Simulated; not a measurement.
# Ag4Br4, PBE: a self-consistent calculation at fixed positions

Program: an electronic-structure code (development build), plane waves with its own PAW datasets. The cell is strained, with displaced atoms. It was generated, and needn't be a real material.

## Input

Lengths are in Å, energies in eV and positions fractional. Keys for the starting density, mixing and convergence are left out.

```yaml
crystal:
  lattice:
    - [-2.918587, 2.715168, 5.837297]
    - [2.730081, -2.907198, 5.839059]
    - [2.928072, 2.914921, -0.095134]
  atoms:
    - { symbol: Ag, position: [0.242134, 0.257521, 0.005899] }
    - { symbol: Ag, position: [0.239838, 0.757191, 0.496007] }
    - { symbol: Ag, position: [0.746718, 0.250919, 0.50139] }
    - { symbol: Ag, position: [0.754694, 0.748614, 0.996915] }
    - { symbol: Br, position: [0.994551, 0.009283, 0.002991] }
    - { symbol: Br, position: [0.998661, 0.496904, 0.518993] }
    - { symbol: Br, position: [0.494317, 0.000959, 0.49472] }
    - { symbol: Br, position: [0.486947, 0.497589, 0.005662] }
kpoints:
  mp_grid: { grid: [3, 3, 4], shift: [0.5, 0.0, 0.5] }
magnetization:
  spin_polarized: false
scf:
  occupations: { method: fermi_dirac }
  lower_state_search: "off"
hamiltonian:
  pseudopotentials: { kind: paw }
  xc: pbe
basis:
  ecutwfc: 420
```

## Result

- Free energy: -41497.4054 eV per cell, -5187.1757 eV per atom (its zero depends on the PAW datasets)
- Energy extrapolated to zero smearing: -41497.4053 eV per cell
- Valence electrons: 104
- k-points at the start of the run: 18
- Spin: not polarised

Electrons near each atom are the smooth valence density's integral over a sphere (radii in Å: Ag 1.40, Br 1.40). The spheres may overlap, only waves up to 11 Å⁻¹ are summed, and the values aren't ionic charges.

| Atom | Electrons |
|---|---|
| Ag 1 | 17.89 |
| Ag 2 | 17.86 |
| Ag 3 | 17.87 |
| Ag 4 | 17.85 |
| Br 5 | 6.08 |
| Br 6 | 6.09 |
| Br 7 | 6.07 |
| Br 8 | 6.07 |

Long-wave Fourier components of the smooth valence density, as its integral over the cell times exp(-iG·r), in electrons:

| h k l | d, Å | Re | Im |
|---|---|---|---|
| 0 1 0 | 6.583 | -0.29 | -0.58 |
| 1 0 0 | 6.579 | 2.10 | -0.40 |
| 1 1 0 | 5.833 | -0.02 | 0.96 |
| 0 0 1 | 4.128 | 0.02 | -0.38 |
| 1 -1 0 | 3.985 | -0.01 | -0.60 |
| 1 0 -1 | 3.545 | 1.82 | -0.68 |
| 0 1 -1 | 3.533 | -1.06 | 0.35 |
| 1 2 0 | 3.496 | 0.96 | -0.64 |
| 2 1 0 | 3.494 | -0.71 | -0.46 |
| 0 1 1 | 3.463 | -1.67 | -0.61 |
| 1 0 1 | 3.451 | -0.74 | 0.47 |
| 1 1 -1 | 3.446 | -41.0 | 0.75 |
| 1 1 1 | 3.299 | -40.6 | -0.22 |
| 0 2 0 | 3.291 | -40.4 | 2.21 |

This state isn't known to be the ground state.
